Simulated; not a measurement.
# As4Sc4, a composed functional: a self-consistent calculation at fixed positions

Program: an electronic-structure code (development build), plane waves with its own PAW datasets. The cell is strained, with displaced atoms. It was generated, and needn't be a real material.

## Input

Lengths are in Å, energies in eV and positions fractional. Keys for the starting density, mixing and convergence are left out.

```yaml
crystal:
  lattice:
    - [-2.741317, 5.465799, 2.730466]
    - [2.737968, -2.742578, 5.476942]
    - [2.727474, 2.7272, -0.002442]
  atoms:
    - { symbol: As, position: [0.253789, 0.35419, 0.898864] }
    - { symbol: As, position: [0.23838, 0.874062, 0.438475] }
    - { symbol: As, position: [0.804551, 0.119566, 0.630287] }
    - { symbol: As, position: [0.740014, 0.640162, 0.108296] }
    - { symbol: Sc, position: [0.004331, 0.994363, 0.958879] }
    - { symbol: Sc, position: [0.998549, 0.478472, 0.482316] }
    - { symbol: Sc, position: [0.494779, 0.748823, 0.730511] }
    - { symbol: Sc, position: [0.51487, 0.248041, 0.199296] }
kpoints:
  mp_grid: { grid: [2, 2, 3], shift: [0, 0, 0] }
magnetization:
  spin_polarized: false
scf:
  occupations: { method: fermi_dirac, width: 0.0467 }
hamiltonian:
  pseudopotentials: { kind: paw }
  xc: { exchange: pbe, correlation: pbe, exx: { coeff: 0.173 } }
basis:
  ecutwfc: 420
```

## Result

The hybrid ran on the mesh above. Its free energy and density were then corrected to a 3×3×5 mesh, by adding the change that a PBE run showed between the two meshes.

- Free energy: -27982.0394 eV per cell, -3497.7549 eV per atom (its zero depends on the PAW datasets)
- Valence electrons: 104
- k-points at the start of the run: 8
- Spin: not polarised

Electrons near each atom are the smooth valence density's integral over a sphere (radii in Å: As 1.40, Sc 1.40). The spheres may overlap, only waves up to 11 Å⁻¹ are summed, and the values aren't ionic charges.

| Atom | Electrons |
|---|---|
| As 1 | 14.34 |
| As 2 | 14.37 |
| As 3 | 14.45 |
| As 4 | 14.31 |
| Sc 5 | 9.86 |
| Sc 6 | 9.49 |
| Sc 7 | 9.49 |
| Sc 8 | 9.44 |

Long-wave Fourier components of the smooth valence density, as its integral over the cell times exp(-iG·r), in electrons:

| h k l | d, Å | Re | Im |
|---|---|---|---|
| 0 1 0 | 6.606 | 2.74 | -0.84 |
| 1 0 0 | 6.315 | 4.47 | -0.39 |
| 1 -1 0 | 5.025 | 6.23 | 2.76 |
| 1 1 0 | 4.212 | 2.86 | -4.14 |
| 0 0 1 | 3.690 | 0.94 | 5.07 |
| 1 0 1 | 3.688 | -3.00 | 6.42 |
| 0 2 0 | 3.303 | -4.44 | 1.90 |
| 1 -1 1 | 3.294 | 5.45 | -1.04 |
| 0 1 1 | 3.292 | -4.46 | 1.39 |
| 1 -2 0 | 3.163 | -14.5 | 0.88 |
| 2 0 0 | 3.158 | -13.4 | 3.31 |
| 0 1 -1 | 3.155 | -14.8 | -9.77 |
| 1 1 1 | 3.151 | -15.3 | 12.6 |
| 2 -1 0 | 3.065 | -5.45 | 5.82 |

This state isn't known to be the ground state.
